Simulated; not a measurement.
# Hg2Cl2, PBE: a self-consistent calculation at fixed positions

Program: an electronic-structure code (development build), plane waves with its own PAW datasets. The cell is strained, with displaced atoms. It was generated, and needn't be a real material.

## Input

Lengths are in Å, energies in eV and positions fractional. Keys for the starting density, mixing and convergence are left out.

```yaml
crystal:
  lattice:
    - [-0.013591, 4.444573, -0.057043]
    - [4.486704, -0.013591, 0.088426]
    - [2.128843, 2.284977, -5.401632]
  atoms:
    - { symbol: Hg, position: [0.127753, 0.141344, 0.741002] }
    - { symbol: Hg, position: [0.856631, 0.880678, 0.219454] }
    - { symbol: Cl, position: [0.331956, 0.34551, 0.309668] }
    - { symbol: Cl, position: [0.570628, 0.568424, 0.764973] }
kpoints:
  mp_grid: { grid: [5, 4, 4], shift: [0.0, 0.5, 0.5] }
magnetization:
  spin_polarized: false
scf:
  occupations: { method: fermi_dirac, width: 0.02 }
  lower_state_search: "off"
hamiltonian:
  pseudopotentials: { kind: paw }
  xc: pbe
basis:
  ecutwfc: 420
```

## Result

- Free energy: -29787.5386 eV per cell, -7446.8846 eV per atom (its zero depends on the PAW datasets)
- Energy extrapolated to zero smearing: -29787.5386 eV per cell
- Valence electrons: 54
- k-points at the start of the run: 40
- Spin: not polarised

Electrons near each atom are the smooth valence density's integral over a sphere (radii in Å: Hg 1.40, Cl 1.28). The spheres may overlap, only waves up to 11 Å⁻¹ are summed, and the values aren't ionic charges.

| Atom | Electrons |
|---|---|
| Hg 1 | 18.56 |
| Hg 2 | 18.46 |
| Cl 3 | 6.22 |
| Cl 4 | 6.14 |

Long-wave Fourier components of the smooth valence density, as the integral over the cell of the density times exp(-iG·r), in electrons:

| h k l | d, Å | Re | Im |
|---|---|---|---|
| 0 0 1 | 5.413 | 0.84 | 0.69 |
| 0 1 0 | 4.202 | 13.8 | -3.43 |
| 1 0 1 | 4.148 | 18.5 | 3.76 |
| 0 1 1 | 4.086 | 18.5 | 1.07 |
| 1 0 0 | 4.074 | 13.3 | -1.09 |
| 1 -1 0 | 3.165 | 33.4 | 3.33 |
| 1 1 1 | 3.148 | 32.2 | 5.10 |
| 0 1 -1 | 2.867 | -11.6 | 5.58 |
| 1 0 2 | 2.837 | -6.71 | -4.81 |
| 1 -1 1 | 2.788 | 1.78 | 0.71 |
| 1 0 -1 | 2.767 | -12.1 | 3.78 |
| 0 1 2 | 2.759 | -7.57 | -3.54 |
| 1 1 0 | 2.733 | -1.60 | 0.43 |
| 1 1 2 | 2.710 | 2.89 | 0.96 |

This state isn't known to be the ground state.
